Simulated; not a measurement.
# CoHfTe6, PBE: a self-consistent calculation at fixed positions

Program: an electronic-structure code (development build), plane waves with its own PAW datasets. The cell is a known structure type with other elements put in, at an estimated volume. It was generated, and needn't be a real material.

## Input

Lengths are in Å, energies in eV and positions fractional. Keys for the starting density, mixing and convergence are left out.

```yaml
crystal:
  lattice:
    - [7.495029, 0.0, 0.0]
    - [-3.747515, 6.490893, 0.0]
    - [-3.747515, 2.163631, 6.390753]
  atoms:
    - { symbol: Co, position: [0.0, 0.0, 0.0] }
    - { symbol: Hf, position: [0.5, 0.5, 0.5] }
    - { symbol: Te, position: [0.168, 0.249, 0.252] }
    - { symbol: Te, position: [0.751, 0.667, 0.252] }
    - { symbol: Te, position: [0.333, 0.832, 0.252] }
    - { symbol: Te, position: [0.832, 0.751, 0.748] }
    - { symbol: Te, position: [0.249, 0.333, 0.748] }
    - { symbol: Te, position: [0.667, 0.168, 0.748] }
kpoints:
  mp_grid: { grid: [3, 3, 3], shift: [0.0, 0.0, 0.5] }
magnetization:
  spin_polarized: false
scf:
  occupations: { method: fermi_dirac }
  lower_state_search: "off"
hamiltonian:
  pseudopotentials: { kind: paw }
  xc: pbe
basis:
  ecutwfc: 420
```

## Result

- Free energy: -62725.4580 eV per cell, -7840.6822 eV per atom (its zero depends on the PAW datasets)
- Energy extrapolated to zero smearing: -62725.2475 eV per cell
- Valence electrons: 139
- k-points at the start of the run: 6
- Spin: not polarised

Electrons near each atom are the smooth valence density's integral over a sphere (radii in Å: Co 1.39, Hf 1.40, Te 1.40). The spheres may overlap, only waves up to 11 Å⁻¹ are summed, and the values aren't ionic charges.

| Atom | Electrons |
|---|---|
| Co 1 | 16.29 |
| Hf 2 | 24.12 |
| Te 3 | 13.99 |
| Te 4 | 13.99 |
| Te 5 | 13.99 |
| Te 6 | 13.99 |
| Te 7 | 13.99 |
| Te 8 | 13.99 |

Long-wave Fourier components of the smooth valence density, as its integral over the cell times exp(-iG·r), in electrons:

| h k l | d, Å | Re | Im |
|---|---|---|---|
| 0 0 1 | 6.391 | -8.70 | 0.00 |
| 1 0 0 | 6.148 | -7.54 | 0.00 |
| 1 -1 -1 | 6.148 | -7.54 | 0.00 |
| 0 1 0 | 6.148 | -7.54 | 0.00 |
| 0 1 1 | 5.375 | 57.0 | 0.00 |
| 1 0 -1 | 5.375 | 57.0 | 0.00 |
| 1 -1 0 | 5.375 | 57.0 | 0.00 |
| 0 1 -1 | 3.856 | 17.3 | 0.00 |
| 1 0 1 | 3.856 | 17.3 | 0.00 |
| 1 -1 -2 | 3.856 | 17.3 | 0.00 |
| 1 1 0 | 3.748 | 6.33 | 0.00 |
| 2 -1 -1 | 3.748 | 6.33 | 0.00 |
| 1 -2 -1 | 3.748 | 6.33 | 0.00 |
| 0 1 2 | 3.301 | -5.59 | 0.00 |

This state isn't known to be the ground state.
